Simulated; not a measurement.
# K4HgP2, PBE: a self-consistent calculation at fixed positions

Program: an electronic-structure code (development build), plane waves with its own PAW datasets. The cell matches entry 7222949 of the Crystallography Open Database, at 1.007 times its volume per atom.

## Input

Lengths are in Å, energies in eV and positions fractional. Keys for the starting density, mixing and convergence are left out.

```yaml
crystal:
  lattice:
    - [2.842296, 4.923001, 0.0]
    - [-2.842296, 4.923001, 0.0]
    - [0.0, -3.281997, 9.013882]
  atoms:
    - { symbol: K, position: [0.3891, 0.3891, 0.1673] }
    - { symbol: K, position: [0.6109, 0.6109, 0.8327] }
    - { symbol: Hg, position: [0.0, 0.0, 0.0] }
    - { symbol: P, position: [0.0883, 0.0883, 0.2649] }
    - { symbol: P, position: [0.9117, 0.9117, 0.7351] }
    - { symbol: K, position: [0.208, 0.208, 0.624] }
    - { symbol: K, position: [0.792, 0.792, 0.376] }
kpoints:
  mp_grid: { grid: [4, 4, 2], shift: [0.0, 0.0, 0.5] }
magnetization:
  spin_polarized: false
scf:
  occupations: { method: fermi_dirac }
  lower_state_search: "off"
hamiltonian:
  pseudopotentials: { kind: paw }
  xc: pbe
basis:
  ecutwfc: 420
```

## Result

- Free energy: -21478.6963 eV per cell, -3068.3852 eV per atom (its zero depends on the PAW datasets)
- Energy extrapolated to zero smearing: -21478.6959 eV per cell
- Valence electrons: 66
- k-points at the start of the run: 10
- Spin: not polarised

Electrons near each atom are the smooth valence density's integral over a sphere (radii in Å: K 1.40, Hg 1.40, P 1.39). The spheres may overlap, only waves up to 11 Å⁻¹ are summed, and the values aren't ionic charges.

| Atom | Electrons |
|---|---|
| K 1 | 7.83 |
| K 2 | 7.83 |
| Hg 3 | 18.75 |
| P 4 | 4.40 |
| P 5 | 4.40 |
| K 6 | 7.84 |
| K 7 | 7.84 |

Long-wave Fourier components of the smooth valence density, as its integral over the cell times exp(-iG·r), in electrons:

| h k l | d, Å | Re | Im |
|---|---|---|---|
| 0 0 1 | 9.014 | 14.4 | 0.00 |
| 0 1 0 | 4.843 | 15.8 | 0.00 |
| 1 0 0 | 4.843 | 15.8 | 0.00 |
| 1 1 -1 | 4.843 | 15.8 | 0.00 |
| 0 1 -1 | 4.626 | 10.0 | 0.00 |
| 1 1 0 | 4.626 | 10.0 | 0.00 |
| 1 0 -1 | 4.626 | 10.0 | 0.00 |
| 0 0 2 | 4.507 | 2.37 | 0.00 |
| 0 1 1 | 3.980 | 5.90 | 0.00 |
| 1 0 1 | 3.980 | 5.90 | 0.00 |
| 1 1 -2 | 3.980 | 5.90 | 0.00 |
| 0 1 -2 | 3.641 | 31.9 | 0.00 |
| 1 0 -2 | 3.641 | 31.9 | 0.00 |
| 1 1 1 | 3.641 | 31.9 | 0.00 |

This state isn't known to be the ground state.
